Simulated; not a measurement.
# AlRb2I6Pb4Cr2O10, a composed functional: a self-consistent calculation at fixed positions

Program: an electronic-structure code (development build), plane waves with its own PAW datasets. The cell is a stack of two films. It was generated, and needn't be a real material.

## Input

Lengths are in Å, energies in eV and positions fractional. Keys for the starting density, mixing and convergence are left out.

```yaml
crystal:
  lattice:
    - [7.5277, 0.085817, 0.031134]
    - [3.363041, 6.629778, 0.06695]
    - [0.049173, 0.09718, 11.611473]
  atoms:
    - { symbol: Al, position: [0.271308, 0.857052, 0.246216] }
    - { symbol: Rb, position: [0.594475, 0.198649, 0.38676] }
    - { symbol: Rb, position: [0.932272, 0.528981, 0.13276] }
    - { symbol: I, position: [0.600912, 0.695285, 0.392112] }
    - { symbol: I, position: [0.432634, 0.025552, 0.124531] }
    - { symbol: I, position: [0.936619, 0.021698, 0.13465] }
    - { symbol: I, position: [0.103764, 0.669637, 0.392574] }
    - { symbol: I, position: [0.102227, 0.199812, 0.397521] }
    - { symbol: I, position: [0.438898, 0.521407, 0.130099] }
    - { symbol: Pb, position: [0.452141, 0.137596, 0.754052] }
    - { symbol: Pb, position: [0.507397, 0.628978, 0.782256] }
    - { symbol: Pb, position: [0.070384, 0.042596, 0.918272] }
    - { symbol: Pb, position: [0.890578, 0.719442, 0.611186] }
    - { symbol: Cr, position: [0.931964, 0.162301, 0.627049] }
    - { symbol: Cr, position: [0.041203, 0.582362, 0.911544] }
    - { symbol: O, position: [0.796173, 0.428776, 0.582252] }
    - { symbol: O, position: [0.150022, 0.342654, 0.939937] }
    - { symbol: O, position: [0.142535, 0.156413, 0.671221] }
    - { symbol: O, position: [0.813453, 0.602651, 0.852232] }
    - { symbol: O, position: [0.809386, 0.111513, 0.721332] }
    - { symbol: O, position: [0.328379, 0.583142, 0.58127] }
    - { symbol: O, position: [0.133947, 0.68297, 0.820657] }
    - { symbol: O, position: [0.626291, 0.17101, 0.942455] }
    - { symbol: O, position: [0.392816, 0.926708, 0.84957] }
    - { symbol: O, position: [0.559699, 0.856606, 0.659909] }
kpoints:
  mp_grid: { grid: [3, 3, 2], shift: [0.5, 0.5, 0.5] }
magnetization:
  spin_polarized: false
scf:
  occupations: { method: methfessel_paxton, width: 0.0176 }
  lower_state_search: "off"
hamiltonian:
  pseudopotentials: { kind: paw }
  xc: { exchange: rpbe, correlation: pbe }
basis:
  ecutwfc: 420
```

## Result

- Free energy: -112355.0962 eV per cell, -4494.2038 eV per atom (its zero depends on the PAW datasets)
- Energy extrapolated to zero smearing: -112355.0960 eV per cell
- Valence electrons: 267
- k-points at the start of the run: 9
- Spin: not polarised

Electrons near each atom are the smooth valence density's integral over a sphere (radii in Å: Al 1.40, Rb 1.40, I 1.40, Pb 1.40, Cr 1.40, O 0.95). The spheres may overlap, only waves up to 11 Å⁻¹ are summed, and the values aren't ionic charges.

| Atom | Electrons |
|---|---|
| Al 1 | 2.19 |
| Rb 2 | 7.46 |
| Rb 3 | 7.50 |
| I 4 | 15.11 |
| I 5 | 15.16 |
| I 6 | 15.23 |
| I 7 | 15.10 |
| I 8 | 15.12 |
| I 9 | 15.16 |
| Pb 10 | 12.00 |
| Pb 11 | 11.91 |
| Pb 12 | 11.90 |
| Pb 13 | 11.85 |
| Cr 14 | 15.55 |
| Cr 15 | 15.69 |
| O 16 | 5.52 |
| O 17 | 5.72 |
| O 18 | 5.64 |
| O 19 | 5.58 |
| O 20 | 5.75 |
| O 21 | 5.29 |
| O 22 | 5.71 |
| O 23 | 5.32 |
| O 24 | 5.68 |
| O 25 | 5.59 |

Long-wave Fourier components of the smooth valence density, as its integral over the cell times exp(-iG·r), in electrons:

| h k l | d, Å | Re | Im |
|---|---|---|---|
| 0 0 1 | 11.610 | 4.07 | 18.8 |
| 1 0 0 | 6.675 | 18.2 | -8.46 |
| 0 1 0 | 6.590 | 6.65 | 8.05 |
| 1 1 0 | 6.396 | -2.06 | -13.2 |
| 0 0 2 | 5.805 | -6.18 | 2.36 |
| 1 0 -1 | 5.787 | 1.31 | -21.3 |
| 1 0 1 | 5.786 | -15.3 | -9.56 |
| 0 1 1 | 5.772 | 10.9 | -3.21 |
| 0 1 -1 | 5.692 | 7.62 | -8.63 |
| 1 1 1 | 5.640 | 3.82 | 4.87 |
| 1 1 -1 | 5.565 | -3.91 | 21.8 |
| 0 1 2 | 4.392 | -27.5 | -22.2 |
| 1 0 -2 | 4.380 | 5.65 | -11.5 |
| 1 0 2 | 4.380 | 46.8 | 7.00 |

This state isn't known to be the ground state.
